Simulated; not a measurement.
# IrInF3, a composed functional: a self-consistent calculation at fixed positions

Program: an electronic-structure code (development build), plane waves with its own PAW datasets. The cell is a known structure type with other elements put in, at an estimated volume. It was generated, and needn't be a real material.

## Input

Lengths are in Å, energies in eV and positions fractional. Keys for the starting density, mixing and convergence are left out.

```yaml
crystal:
  lattice:
    - [3.970411, 0.0, 0.0]
    - [0.0, 3.970411, 0.0]
    - [0.0, 0.0, 3.970411]
  atoms:
    - { symbol: Ir, position: [0.0, 0.0, 0.0] }
    - { symbol: In, position: [0.5, 0.5, 0.5] }
    - { symbol: F, position: [0.5, 0.0, 0.0] }
    - { symbol: F, position: [0.0, 0.5, 0.0] }
    - { symbol: F, position: [0.0, 0.0, 0.5] }
kpoints:
  mp_grid: { grid: [5, 5, 5], shift: [0.5, 0.5, 0.5] }
magnetization:
  spin_polarized: false
scf:
  occupations: { method: fermi_dirac, width: 0.0154 }
  lower_state_search: "off"
hamiltonian:
  pseudopotentials: { kind: paw }
  xc: { exchange: r2scan, correlation: pbe }
basis:
  ecutwfc: 500
```

## Result

- Free energy: -19982.8357 eV per cell, -3996.5671 eV per atom (its zero depends on the PAW datasets)
- Energy extrapolated to zero smearing: -19982.8348 eV per cell
- Valence electrons: 51
- k-points at the start of the run: 10
- Spin: not polarised

Electrons near each atom are the smooth valence density's integral over a sphere (radii in Å: Ir 1.40, In 1.40, F 0.96). The spheres may overlap, only waves up to 11 Å⁻¹ are summed, and the values aren't ionic charges.

| Atom | Electrons |
|---|---|
| Ir 1 | 16.58 |
| In 2 | 11.30 |
| F 3 | 6.86 |
| F 4 | 6.86 |
| F 5 | 6.86 |

Long-wave Fourier components of the smooth valence density, as its integral over the cell times exp(-iG·r), in electrons:

| h k l | d, Å | Re | Im |
|---|---|---|---|
| 0 0 1 | 3.970 | 9.14 | 0.00 |
| 0 1 0 | 3.970 | 9.14 | 0.00 |
| 1 0 0 | 3.970 | 9.14 | 0.00 |
| 0 1 1 | 2.808 | 11.2 | 0.00 |
| 0 1 -1 | 2.808 | 11.2 | 0.00 |
| 1 0 1 | 2.808 | 11.2 | 0.00 |
| 1 0 -1 | 2.808 | 11.2 | 0.00 |
| 1 1 0 | 2.808 | 11.2 | 0.00 |
| 1 -1 0 | 2.808 | 11.2 | 0.00 |
| 1 1 1 | 2.292 | -12.1 | 0.00 |
| 1 1 -1 | 2.292 | -12.1 | 0.00 |
| 1 -1 1 | 2.292 | -12.1 | 0.00 |
| 1 -1 -1 | 2.292 | -12.1 | 0.00 |
| 0 0 2 | 1.985 | 22.3 | 0.00 |

This state isn't known to be the ground state.
